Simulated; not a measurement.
# CuO6TeSr2, r2SCAN +U: a self-consistent calculation at fixed positions

Program: an electronic-structure code (development build), plane waves with its own PAW datasets. The cell is a known structure type with other elements put in, then strained and with its atoms displaced. It was generated, and needn't be a real material.

## Input

Lengths are in Å, energies in eV and positions fractional. Keys for the starting density, mixing and convergence are left out.

```yaml
crystal:
  lattice:
    - [0.051748, 5.529303, 0.00529]
    - [5.603035, 0.051748, 0.008488]
    - [2.82083, 2.786436, -4.258441]
  atoms:
    - { symbol: Cu, position: [0.016939, 0.02508, 0.976674] }
    - { symbol: O, position: [0.241606, 0.267825, 0.021288] }
    - { symbol: O, position: [0.275131, 0.727326, 0.025141] }
    - { symbol: O, position: [0.754529, 0.736607, 0.99987] }
    - { symbol: O, position: [0.721877, 0.233704, 0.006565] }
    - { symbol: Te, position: [0.502407, 0.507419, 0.0205] }
    - { symbol: O, position: [0.27878, 0.263394, 0.436681] }
    - { symbol: O, position: [0.733272, 0.740547, 0.545473] }
    - { symbol: Sr, position: [0.752204, 0.229271, 0.518175] }
    - { symbol: Sr, position: [0.265537, 0.779269, 0.472597] }
kpoints:
  mp_grid: { grid: [4, 4, 4], shift: [0.0, 0.5, 0.0] }
magnetization:
  spin_polarized: true
scf:
  occupations: { method: fermi_dirac }
hamiltonian:
  pseudopotentials: { kind: paw }
  xc: r2scan
  hubbard:
    projectors: all-electron-ortho-atomic
    sites: [{ species: Cu, l: d, u: 2.7, j: 0.44 }]
    double_counting: amf
basis:
  ecutwfc: 500
```

## Result

- Free energy: -24151.2343 eV per cell, -2415.1234 eV per atom (its zero depends on the PAW datasets)
- Energy extrapolated to zero smearing: -24151.2339 eV per cell
- Valence electrons: 91
- k-points at the start of the run: 32
- Spin: collinear
- Total spin moment of the cell: about 1.0 μB

Electrons near each atom are the smooth valence density's integral over a sphere (radii in Å: Cu 1.40, O 0.95, Te 1.40, Sr 1.40). The spheres may overlap, only waves up to 11 Å⁻¹ are summed, and the values aren't ionic charges. The spin moments are the program's own, from other spheres that don't overlap.

| Atom | Electrons | Spin moment, μB |
|---|---|---|
| Cu 1 | 18.35 | 0.78 |
| O 2 | 5.76 | 0.06 |
| O 3 | 5.92 | 0.03 |
| O 4 | 5.84 | 0.03 |
| O 5 | 5.78 | 0.06 |
| Te 6 | 15.97 | 0.00 |
| O 7 | 5.88 | 0.01 |
| O 8 | 5.70 | 0.02 |
| Sr 9 | 7.98 | 0.00 |
| Sr 10 | 7.99 | 0.00 |

Eigenvalues of the Hubbard occupation matrices (spin up; spin down):

- Cu 1 3d: 0.99 0.99 0.99 1.00 1.00; 0.25 0.98 1.00 1.00 1.00

Long-wave Fourier components of the smooth valence density, as the integral over the cell of the density times exp(-iG·r), in electrons:

| h k l | d, Å | Re | Im |
|---|---|---|---|
| 0 1 0 | 4.689 | 4.39 | -2.10 |
| 0 1 1 | 4.676 | 0.20 | 1.82 |
| 1 0 0 | 4.643 | 0.94 | -1.48 |
| 1 0 1 | 4.636 | -1.64 | 2.53 |
| 0 0 1 | 4.265 | 25.9 | -1.82 |
| 1 1 1 | 3.972 | 24.7 | -2.22 |
| 1 -1 0 | 3.899 | 25.3 | 2.67 |
| 1 1 0 | 2.912 | 22.3 | -3.38 |
| 1 1 2 | 2.902 | 23.3 | -2.50 |
| 1 -1 1 | 2.879 | 22.9 | 3.16 |
| 1 -1 -1 | 2.877 | 23.2 | 1.14 |
| 0 2 1 | 2.801 | 22.0 | -4.70 |
| 2 0 1 | 2.764 | 22.6 | -2.13 |
| 0 1 -1 | 2.539 | 4.92 | -4.79 |

This state isn't known to be the ground state.
